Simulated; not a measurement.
# H4Ni8S2, PBE: a self-consistent calculation at fixed positions

Program: an electronic-structure code (development build), plane waves with its own PAW datasets. The cell is a known structure type with other elements put in, at an estimated volume. It was generated, and needn't be a real material.

## Input

Lengths are in Å, energies in eV and positions fractional. Keys for the starting density, mixing and convergence are left out.

```yaml
crystal:
  lattice:
    - [4.309291, 2.668062, 0.0]
    - [4.309291, -2.668062, 0.0]
    - [-0.992592, -2.668062, -8.885101]
  atoms:
    - { symbol: H, position: [0.3394, 0.8033, 0.8539] }
    - { symbol: H, position: [0.8428, 0.5145, 0.6461] }
    - { symbol: H, position: [0.6606, 0.1967, 0.1461] }
    - { symbol: H, position: [0.1572, 0.4855, 0.3539] }
    - { symbol: Ni, position: [0.6008, 0.908, 0.8256] }
    - { symbol: Ni, position: [0.7664, 0.2248, 0.6744] }
    - { symbol: Ni, position: [0.3992, 0.092, 0.1744] }
    - { symbol: Ni, position: [0.2336, 0.7752, 0.3256] }
    - { symbol: S, position: [0.8261, 0.9239, 0.75] }
    - { symbol: S, position: [0.1739, 0.0761, 0.25] }
    - { symbol: Ni, position: [0.167, 0.7551, 0.8797] }
    - { symbol: Ni, position: [0.8652, 0.7127, 0.6203] }
    - { symbol: Ni, position: [0.833, 0.2449, 0.1203] }
    - { symbol: Ni, position: [0.1348, 0.2873, 0.3797] }
kpoints:
  mp_grid: { grid: [4, 4, 2], shift: [0.5, 0.0, 0.5] }
magnetization:
  spin_polarized: false
scf:
  occupations: { method: fermi_dirac }
  lower_state_search: "off"
hamiltonian:
  pseudopotentials: { kind: paw }
  xc: pbe
basis:
  ecutwfc: 420
```

## Result

- Free energy: -48538.7051 eV per cell, -3467.0504 eV per atom (its zero depends on the PAW datasets)
- Energy extrapolated to zero smearing: -48538.6303 eV per cell
- Valence electrons: 160
- k-points at the start of the run: 16
- Spin: not polarised

Electrons near each atom are the smooth valence density's integral over a sphere (radii in Å: H 0.66, Ni 1.38, S 1.32). The spheres may overlap, only waves up to 11 Å⁻¹ are summed, and the values aren't ionic charges.

| Atom | Electrons |
|---|---|
| H 1 | 1.35 |
| H 2 | 1.35 |
| H 3 | 1.35 |
| H 4 | 1.35 |
| Ni 5 | 18.80 |
| Ni 6 | 18.80 |
| Ni 7 | 18.80 |
| Ni 8 | 18.80 |
| S 9 | 15.00 |
| S 10 | 15.00 |
| Ni 11 | 18.97 |
| Ni 12 | 18.97 |
| Ni 13 | 18.97 |
| Ni 14 | 18.97 |

Long-wave Fourier components of the smooth valence density, as its integral over the cell times exp(-iG·r), in electrons:

| h k l | d, Å | Re | Im |
|---|---|---|---|
| 0 1 0 | 4.452 | 31.3 | 0.00 |
| 1 0 -1 | 4.452 | 31.3 | 0.00 |
| 0 0 2 | 4.443 | -42.1 | 0.00 |
| 0 1 1 | 4.328 | -18.1 | 0.00 |
| 1 0 0 | 4.328 | 18.1 | 0.00 |
| 1 1 -1 | 4.037 | 40.9 | 0.00 |
| 0 1 -1 | 3.704 | 49.2 | 0.00 |
| 1 0 -2 | 3.704 | -49.2 | 0.00 |
| 1 1 1 | 3.700 | -15.1 | 0.00 |
| 0 1 2 | 3.500 | -60.9 | 0.00 |
| 1 0 1 | 3.500 | -60.9 | 0.00 |
| 0 1 -2 | 2.879 | 15.2 | 0.00 |
| 1 0 -3 | 2.879 | 15.2 | 0.00 |
| 0 1 3 | 2.720 | -62.3 | 0.00 |

This state isn't known to be the ground state.
